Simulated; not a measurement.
# C4OSH8, r2SCAN: a self-consistent calculation at fixed positions

Program: an electronic-structure code (development build), plane waves with its own PAW datasets. The system is an isolated atom, molecule or cluster in a periodic box.

## Input

Lengths are in Å, energies in eV and positions fractional. Keys for the starting density, mixing and convergence are left out.

```yaml
crystal:
  lattice:
    - [13.729153, 0.0, 0.0]
    - [0.0, 14.419916, 0.0]
    - [0.0, 0.0, 14.567134]
  atoms:
    - { symbol: C, position: [0.523597246, 0.492461793, 0.38163597] }
    - { symbol: C, position: [0.554725689, 0.485505456, 0.466391456] }
    - { symbol: O, position: [0.569050269, 0.564131426, 0.520126602] }
    - { symbol: C, position: [0.481329314, 0.589445779, 0.556398277] }
    - { symbol: S, position: [0.45724249, 0.519155069, 0.662200586] }
    - { symbol: C, position: [0.574936078, 0.388599516, 0.502970171] }
    - { symbol: H, position: [0.50904863, 0.558019904, 0.350796372] }
    - { symbol: H, position: [0.511306544, 0.432817178, 0.337799414] }
    - { symbol: H, position: [0.481832895, 0.658751879, 0.578180115] }
    - { symbol: H, position: [0.420079888, 0.578349756, 0.512200084] }
    - { symbol: H, position: [0.358417552, 0.50469219, 0.646865407] }
    - { symbol: H, position: [0.641582448, 0.357287843, 0.474398125] }
    - { symbol: H, position: [0.586009076, 0.38804458, 0.578463852] }
    - { symbol: H, position: [0.515092374, 0.341248121, 0.491749603] }
kpoints:
  mp_grid: { grid: [1, 1, 1], shift: [0.0, 0.0, 0.0] }
magnetization:
  spin_polarized: false
scf:
  occupations: { method: fermi_dirac }
  lower_state_search: "off"
hamiltonian:
  pseudopotentials: { kind: paw }
  xc: r2scan
basis:
  ecutwfc: 500
```

## Result

- Free energy: -2607.4185 eV per cell, -186.2442 eV per atom (its zero depends on the PAW datasets)
- Energy extrapolated to zero smearing: -2607.4185 eV per cell
- Valence electrons: 36
- k-points at the start of the run: 1
- Spin: not polarised

Electrons near each atom are the smooth valence density's integral over a sphere (radii in Å: C 1.06, O 0.95, S 1.32, H 0.66). The spheres may overlap, only waves up to 11 Å⁻¹ are summed, and the values aren't ionic charges.

| Atom | Electrons |
|---|---|
| C 1 | 4.70 |
| C 2 | 4.89 |
| O 3 | 6.06 |
| C 4 | 4.83 |
| S 5 | 5.57 |
| C 6 | 4.63 |
| H 7 | 0.90 |
| H 8 | 0.88 |
| H 9 | 0.95 |
| H 10 | 0.92 |
| H 11 | 0.72 |
| H 12 | 0.86 |
| H 13 | 0.85 |
| H 14 | 0.89 |

Long-wave Fourier components of the smooth valence density, as its integral over the cell times exp(-iG·r), in electrons:

| h k l | d, Å | Re | Im |
|---|---|---|---|
| 0 0 1 | 14.567 | -29.4 | 3.65 |
| 0 1 0 | 14.420 | -31.4 | 1.10 |
| 1 0 0 | 13.729 | -32.6 | 4.39 |
| 0 1 1 | 10.248 | 23.2 | -3.73 |
| 0 1 -1 | 10.248 | 27.4 | 2.41 |
| 1 0 1 | 9.991 | 29.0 | -8.09 |
| 1 0 -1 | 9.991 | 24.2 | -2.00 |
| 1 1 0 | 9.943 | 30.4 | -4.84 |
| 1 -1 0 | 9.943 | 26.5 | -2.06 |
| 1 1 1 | 8.212 | -25.0 | 7.79 |
| 1 1 -1 | 8.212 | -24.3 | 2.35 |
| 1 -1 1 | 8.212 | -25.4 | 5.41 |
| 1 -1 -1 | 8.212 | -16.9 | 0.86 |
| 0 0 2 | 7.284 | 15.8 | -3.84 |

This state isn't known to be the ground state.
